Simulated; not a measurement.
# As4Pa2, a composed functional: a self-consistent calculation at fixed positions

Program: an electronic-structure code (development build), plane waves with its own PAW datasets. The cell matches entry 8000223 of the Crystallography Open Database, at 1.017 times its volume per atom.

## Input

Lengths are in Å, energies in eV and positions fractional. Keys for the starting density, mixing and convergence are left out.

```yaml
crystal:
  lattice:
    - [3.989975, 0.0, 0.0]
    - [0.0, 3.989975, 0.0]
    - [0.0, 0.0, 8.172008]
  atoms:
    - { symbol: As, position: [0.0, 0.5, 0.33] }
    - { symbol: As, position: [0.5, 0.0, 0.67] }
    - { symbol: As, position: [0.0, 0.0, 0.0] }
    - { symbol: As, position: [0.5, 0.5, 0.0] }
    - { symbol: Pa, position: [0.0, 0.5, 0.735] }
    - { symbol: Pa, position: [0.5, 0.0, 0.265] }
kpoints:
  mp_grid: { grid: [3, 3, 1], shift: [0, 0, 0] }
magnetization:
  spin_polarized: false
scf:
  occupations: { method: gaussian, width: 0.0827 }
hamiltonian:
  pseudopotentials: { kind: paw }
  xc: { exchange: pbe, correlation: pbe, exx: { coeff: 0.249 } }
basis:
  ecutwfc: 420
```

## Result

The hybrid ran on the mesh above. Its free energy and density were then corrected to a 5×5×3 mesh, by adding the change that a PBE run showed between the two meshes.

- Free energy: -46724.7239 eV per cell, -7787.4540 eV per atom (its zero depends on the PAW datasets)
- Valence electrons: 86
- k-points at the start of the run: 3
- Spin: not polarised

Electrons near each atom are the smooth valence density's integral over a sphere (radii in Å: As 1.40, Pa 1.40). The spheres may overlap, only waves up to 11 Å⁻¹ are summed, and the values aren't ionic charges.

| Atom | Electrons |
|---|---|
| As 1 | 14.29 |
| As 2 | 14.29 |
| As 3 | 14.20 |
| As 4 | 14.20 |
| Pa 5 | 9.62 |
| Pa 6 | 9.62 |

Long-wave Fourier components of the smooth valence density, as its integral over the cell times exp(-iG·r), in electrons:

| h k l | d, Å | Re | Im |
|---|---|---|---|
| 0 0 1 | 8.172 | 12.5 | 0.00 |
| 0 0 2 | 4.086 | -3.15 | 0.00 |
| 0 1 1 | 3.585 | 0.00 | 7.59 |
| 0 1 -1 | 3.585 | 0.00 | -7.59 |
| 1 0 1 | 3.585 | 0.00 | -7.59 |
| 1 0 -1 | 3.585 | 0.00 | 7.59 |
| 0 1 2 | 2.855 | 0.00 | -15.1 |
| 0 1 -2 | 2.855 | 0.00 | 15.1 |
| 1 0 2 | 2.855 | 0.00 | 15.1 |
| 1 0 -2 | 2.855 | 0.00 | -15.1 |
| 1 1 0 | 2.821 | -8.00 | 0.00 |
| 1 -1 0 | 2.821 | -8.00 | 0.00 |
| 0 0 3 | 2.724 | 39.5 | 0.00 |
| 1 1 1 | 2.667 | 28.0 | 0.00 |

This state isn't known to be the ground state.
